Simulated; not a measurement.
# Cd2P2S6, PBE: a self-consistent calculation at fixed positions

Program: an electronic-structure code (development build), plane waves with its own PAW datasets. The cell is strained, with displaced atoms. It was generated, and needn't be a real material.

## Input

Lengths are in Å, energies in eV and positions fractional. Keys for the starting density, mixing and convergence are left out.

```yaml
crystal:
  lattice:
    - [3.029028, 5.438496, 0.003745]
    - [-3.192726, 5.533008, 0.012729]
    - [-3.147539, 1.885764, 6.29462]
  atoms:
    - { symbol: Cd, position: [0.335204, 0.333501, 0.997754] }
    - { symbol: Cd, position: [0.687364, 0.642215, 0.024289] }
    - { symbol: P, position: [0.061116, 0.884408, 0.171563] }
    - { symbol: P, position: [0.94074, 0.117778, 0.825317] }
    - { symbol: S, position: [0.775481, 0.120352, 0.27203] }
    - { symbol: S, position: [0.101522, 0.498405, 0.263143] }
    - { symbol: S, position: [0.393555, 0.834953, 0.261829] }
    - { symbol: S, position: [0.230702, 0.857337, 0.736715] }
    - { symbol: S, position: [0.909558, 0.486913, 0.742697] }
    - { symbol: S, position: [0.617353, 0.140548, 0.746866] }
kpoints:
  mp_grid: { grid: [4, 4, 3], shift: [0.0, 0.0, 0.5] }
magnetization:
  spin_polarized: false
scf:
  occupations: { method: fermi_dirac }
  lower_state_search: "off"
hamiltonian:
  pseudopotentials: { kind: paw }
  xc: pbe
basis:
  ecutwfc: 420
```

## Result

- Free energy: -23436.3867 eV per cell, -2343.6387 eV per atom (its zero depends on the PAW datasets)
- Energy extrapolated to zero smearing: -23436.3867 eV per cell
- Valence electrons: 86
- k-points at the start of the run: 26
- Spin: not polarised

Electrons near each atom are the smooth valence density's integral over a sphere (radii in Å: Cd 1.40, P 1.39, S 1.32). The spheres may overlap, only waves up to 11 Å⁻¹ are summed, and the values aren't ionic charges.

| Atom | Electrons |
|---|---|
| Cd 1 | 18.66 |
| Cd 2 | 18.66 |
| P 3 | 5.47 |
| P 4 | 5.49 |
| S 5 | 5.43 |
| S 6 | 5.37 |
| S 7 | 5.47 |
| S 8 | 5.39 |
| S 9 | 5.40 |
| S 10 | 5.45 |

Long-wave Fourier components of the smooth valence density, as its integral over the cell times exp(-iG·r), in electrons:

| h k l | d, Å | Re | Im |
|---|---|---|---|
| 0 0 1 | 6.287 | 37.0 | -2.36 |
| 0 1 1 | 5.269 | -9.80 | -0.02 |
| 1 1 0 | 5.262 | -9.18 | 0.17 |
| 1 0 0 | 5.138 | -7.17 | 0.98 |
| 1 1 1 | 4.747 | -12.7 | 1.10 |
| 0 1 0 | 4.731 | -11.9 | -1.07 |
| 1 0 -1 | 4.650 | -10.9 | -0.21 |
| 0 1 2 | 3.582 | -13.0 | 0.71 |
| 1 1 -1 | 3.570 | -12.9 | -0.91 |
| 1 0 1 | 3.533 | -12.1 | 1.71 |
| 1 2 1 | 3.194 | 22.8 | -0.29 |
| 0 0 2 | 3.144 | 8.60 | -3.02 |
| 1 1 2 | 3.112 | -19.0 | 2.21 |
| 2 1 0 | 3.111 | 22.7 | -1.93 |

This state isn't known to be the ground state.
